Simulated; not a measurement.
# NaLi5Sn4, r2SCAN: a self-consistent calculation at fixed positions

Program: an electronic-structure code (development build), plane waves with its own PAW datasets. The cell is disordered. It was generated, and needn't be a real material.

## Input

Lengths are in Å, energies in eV and positions fractional. Keys for the starting density, mixing and convergence are left out.

```yaml
crystal:
  lattice:
    - [6.861851, -0.648376, 0.5232]
    - [0.692735, 5.194545, 0.081799]
    - [0.383391, 0.440532, 6.437283]
  atoms:
    - { symbol: Na, position: [0.976435, 0.877384, 0.135503] }
    - { symbol: Li, position: [0.725752, 0.710418, 0.612045] }
    - { symbol: Li, position: [0.083027, 0.562346, 0.745782] }
    - { symbol: Sn, position: [0.388122, 0.813581, 0.892275] }
    - { symbol: Sn, position: [0.499954, 0.915273, 0.29367] }
    - { symbol: Li, position: [0.690476, 0.206328, 0.907085] }
    - { symbol: Sn, position: [0.424749, 0.279613, 0.608546] }
    - { symbol: Li, position: [0.708111, 0.436936, 0.269453] }
    - { symbol: Sn, position: [0.013835, 0.08074, 0.612366] }
    - { symbol: Li, position: [0.163403, 0.356964, 0.231681] }
kpoints:
  mp_grid: { grid: [3, 4, 3], shift: [0.5, 0.5, 0.5] }
magnetization:
  spin_polarized: false
scf:
  occupations: { method: fermi_dirac, width: 0.1438 }
  lower_state_search: "off"
hamiltonian:
  pseudopotentials: { kind: paw }
  xc: r2scan
basis:
  ecutwfc: 500
```

## Result

- Free energy: -26670.2115 eV per cell, -2667.0211 eV per atom (its zero depends on the PAW datasets)
- Energy extrapolated to zero smearing: -26670.1091 eV per cell
- Valence electrons: 80
- k-points at the start of the run: 18
- Spin: not polarised

Electrons near each atom are the smooth valence density's integral over a sphere (radii in Å: Na 1.40, Li 1.40, Sn 1.40). The spheres may overlap, only waves up to 11 Å⁻¹ are summed, and the values aren't ionic charges.

| Atom | Electrons |
|---|---|
| Na 1 | 8.29 |
| Li 2 | 2.61 |
| Li 3 | 2.67 |
| Sn 4 | 12.24 |
| Sn 5 | 12.25 |
| Li 6 | 2.60 |
| Sn 7 | 12.26 |
| Li 8 | 2.57 |
| Sn 9 | 12.22 |
| Li 10 | 2.43 |

Long-wave Fourier components of the smooth valence density, as its integral over the cell times exp(-iG·r), in electrons:

| h k l | d, Å | Re | Im |
|---|---|---|---|
| 1 0 0 | 6.853 | -10.8 | -9.48 |
| 0 0 1 | 6.386 | -7.09 | 5.93 |
| 0 1 0 | 5.217 | 22.0 | 3.21 |
| 1 0 1 | 4.994 | 8.38 | 0.81 |
| 1 0 -1 | 4.406 | -7.14 | -1.79 |
| 0 1 1 | 4.224 | 9.07 | 13.5 |
| 1 1 0 | 4.209 | 2.05 | -4.35 |
| 1 -1 0 | 4.096 | 2.02 | 1.41 |
| 0 1 -1 | 3.879 | -8.69 | 21.0 |
| 1 1 1 | 3.778 | 5.72 | 5.93 |
| 1 -1 1 | 3.458 | -13.4 | 7.35 |
| 1 -1 -1 | 3.438 | -14.9 | -2.43 |
| 2 0 0 | 3.426 | 26.7 | 10.4 |
| 1 1 -1 | 3.299 | 5.58 | -11.0 |

This state isn't known to be the ground state.
